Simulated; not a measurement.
# Au8La8Mg16, a composed functional: a self-consistent calculation at fixed positions

Program: an electronic-structure code (development build), plane waves with its own PAW datasets. The cell is disordered. It was generated, and needn't be a real material.

## Input

Lengths are in Å, energies in eV and positions fractional. Keys for the starting density, mixing and convergence are left out.

```yaml
crystal:
  lattice:
    - [8.034926, -0.547629, 0.40619]
    - [-0.452383, 10.05418, 1.518961]
    - [0.287448, -1.269596, 10.276677]
  atoms:
    - { symbol: Au, position: [0.739816, 0.162107, 0.338126] }
    - { symbol: Au, position: [0.911176, 0.663705, 0.754692] }
    - { symbol: Au, position: [0.510154, 0.328481, 0.417832] }
    - { symbol: Au, position: [0.238634, 0.015654, 0.828242] }
    - { symbol: Au, position: [0.671558, 0.622357, 0.586103] }
    - { symbol: Au, position: [0.130591, 0.860071, 0.635828] }
    - { symbol: Au, position: [0.202797, 0.755754, 0.107556] }
    - { symbol: Au, position: [0.33313, 0.158266, 0.033869] }
    - { symbol: La, position: [0.339716, 0.306176, 0.712217] }
    - { symbol: La, position: [0.996489, 0.258616, 0.95629] }
    - { symbol: La, position: [0.090551, 0.504664, 0.53691] }
    - { symbol: La, position: [0.946825, 0.963598, 0.17379] }
    - { symbol: La, position: [0.427032, 0.558148, 0.230596] }
    - { symbol: La, position: [0.498646, 0.954655, 0.202821] }
    - { symbol: La, position: [0.945099, 0.117937, 0.646735] }
    - { symbol: La, position: [0.118472, 0.278021, 0.279781] }
    - { symbol: Mg, position: [0.732379, 0.412482, 0.118048] }
    - { symbol: Mg, position: [0.564853, 0.102397, 0.581733] }
    - { symbol: Mg, position: [0.894588, 0.898216, 0.879379] }
    - { symbol: Mg, position: [0.981258, 0.769447, 0.418369] }
    - { symbol: Mg, position: [0.969864, 0.555599, 0.256361] }
    - { symbol: Mg, position: [0.000304, 0.57076, 0.987046] }
    - { symbol: Mg, position: [0.325273, 0.501947, 0.945885] }
    - { symbol: Mg, position: [0.455207, 0.847964, 0.921864] }
    - { symbol: Mg, position: [0.677599, 0.670714, 0.98842] }
    - { symbol: Mg, position: [0.470531, 0.838289, 0.655844] }
    - { symbol: Mg, position: [0.322609, 0.765173, 0.434664] }
    - { symbol: Mg, position: [0.191944, 0.004721, 0.404709] }
    - { symbol: Mg, position: [0.703419, 0.90563, 0.444747] }
    - { symbol: Mg, position: [0.644735, 0.092254, 0.930385] }
    - { symbol: Mg, position: [0.642835, 0.431045, 0.863913] }
    - { symbol: Mg, position: [0.725488, 0.357565, 0.610597] }
kpoints:
  mp_grid: { grid: [3, 2, 2], shift: [0.0, 0.5, 0.5] }
magnetization:
  spin_polarized: false
scf:
  occupations: { method: fermi_dirac }
  lower_state_search: "off"
hamiltonian:
  pseudopotentials: { kind: paw }
  xc: { exchange: pbe, correlation: pbe }
basis:
  ecutwfc: 420
```

## Result

- Free energy: -185975.8518 eV per cell, -5811.7454 eV per atom (its zero depends on the PAW datasets)
- Energy extrapolated to zero smearing: -185975.4445 eV per cell
- Valence electrons: 400
- k-points at the start of the run: 6
- Spin: not polarised

Electrons near each atom are the smooth valence density's integral over a sphere (radii in Å: Au 1.40, La 1.40, Mg 1.40). The spheres may overlap, only waves up to 11 Å⁻¹ are summed, and the values aren't ionic charges.

| Atom | Electrons |
|---|---|
| Au 1 | 17.84 |
| Au 2 | 17.86 |
| Au 3 | 17.79 |
| Au 4 | 17.84 |
| Au 5 | 17.73 |
| Au 6 | 17.92 |
| Au 7 | 17.83 |
| Au 8 | 17.80 |
| La 9 | 8.27 |
| La 10 | 8.28 |
| La 11 | 8.25 |
| La 12 | 8.25 |
| La 13 | 8.24 |
| La 14 | 8.26 |
| La 15 | 8.24 |
| La 16 | 8.24 |
| Mg 17 | 8.97 |
| Mg 18 | 9.03 |
| Mg 19 | 8.94 |
| Mg 20 | 9.06 |
| Mg 21 | 8.98 |
| Mg 22 | 9.04 |
| Mg 23 | 8.94 |
| Mg 24 | 9.02 |
| Mg 25 | 8.99 |
| Mg 26 | 8.96 |
| Mg 27 | 9.10 |
| Mg 28 | 9.03 |
| Mg 29 | 9.04 |
| Mg 30 | 8.93 |
| Mg 31 | 8.96 |
| Mg 32 | 9.04 |

Long-wave Fourier components of the smooth valence density, as its integral over the cell times exp(-iG·r), in electrons:

| h k l | d, Å | Re | Im |
|---|---|---|---|
| 0 0 1 | 10.314 | -3.36 | 14.8 |
| 0 1 0 | 10.117 | 19.2 | 19.3 |
| 1 0 0 | 7.988 | -0.98 | -2.94 |
| 0 1 1 | 7.352 | -23.0 | 3.93 |
| 0 1 -1 | 7.099 | 18.4 | -7.49 |
| 1 -1 0 | 6.622 | -16.4 | -65.2 |
| 1 0 1 | 6.607 | 1.65 | -21.3 |
| 1 0 -1 | 6.059 | 9.28 | -31.4 |
| 1 1 0 | 5.968 | 13.0 | 0.88 |
| 1 -1 1 | 5.706 | 33.4 | 28.4 |
| 1 -1 -1 | 5.447 | -30.1 | -20.7 |
| 1 1 1 | 5.373 | -0.21 | -34.4 |
| 0 0 2 | 5.157 | 27.7 | 5.33 |
| 0 2 0 | 5.059 | -6.01 | -7.20 |

This state isn't known to be the ground state.
